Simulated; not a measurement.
# EuI2, a composed functional: a self-consistent calculation at fixed positions

Program: an electronic-structure code (development build), plane waves with its own PAW datasets. The cell is a known structure type with other elements put in, at an estimated volume. It was generated, and needn't be a real material.

## Input

Lengths are in Å, energies in eV and positions fractional. Keys for the starting density, mixing and convergence are left out.

```yaml
crystal:
  lattice:
    - [0.0, 3.930972, 3.930972]
    - [3.930972, 0.0, 3.930972]
    - [3.930972, 3.930972, 0.0]
  atoms:
    - { symbol: Eu, position: [0.0, 0.0, 0.0] }
    - { symbol: I, position: [0.25, 0.25, 0.25] }
    - { symbol: I, position: [0.75, 0.75, 0.75] }
kpoints:
  mp_grid: { grid: [4, 4, 4], shift: [0.0, 0.0, 0.0] }
magnetization:
  spin_polarized: false
scf:
  occupations: { method: fermi_dirac }
  lower_state_search: standard
hamiltonian:
  pseudopotentials: { kind: paw }
  xc: { exchange: r2scan, correlation: pbesol }
basis:
  ecutwfc: 500
```

## Result

- Free energy: -23864.6405 eV per cell, -7954.8802 eV per atom (its zero depends on the PAW datasets)
- Energy extrapolated to zero smearing: -23864.5675 eV per cell
- Valence electrons: 51
- k-points at the start of the run: 36 (the crystal's symmetry wasn't imposed)
- Spin: not polarised

Electrons near each atom are the smooth valence density's integral over a sphere (radii in Å: Eu 1.40, I 1.40). The spheres may overlap, only waves up to 11 Å⁻¹ are summed, and the values aren't ionic charges.

| Atom | Electrons |
|---|---|
| Eu 1 | 14.71 |
| I 2 | 15.17 |
| I 3 | 15.17 |

Long-wave Fourier components of the smooth valence density, as its integral over the cell times exp(-iG·r), in electrons:

| h k l | d, Å | Re | Im |
|---|---|---|---|
| 1 1 1 | 4.539 | 12.7 | 0.00 |
| 0 0 1 | 4.539 | 12.7 | 0.00 |
| 0 1 0 | 4.539 | 12.7 | 0.00 |
| 1 0 0 | 4.539 | 12.7 | 0.00 |
| 0 1 1 | 3.931 | -12.9 | 0.00 |
| 1 0 1 | 3.931 | -12.9 | 0.00 |
| 1 1 0 | 3.931 | -12.9 | 0.00 |
| 1 1 2 | 2.780 | 28.0 | 0.00 |
| 1 2 1 | 2.780 | 28.0 | 0.00 |
| 1 -1 0 | 2.780 | 28.0 | 0.00 |
| 2 1 1 | 2.780 | 28.0 | 0.00 |
| 0 1 -1 | 2.780 | 28.0 | 0.00 |
| 1 0 -1 | 2.780 | 28.0 | 0.00 |
| 0 1 2 | 2.370 | 7.66 | 0.00 |

This state isn't known to be the ground state.
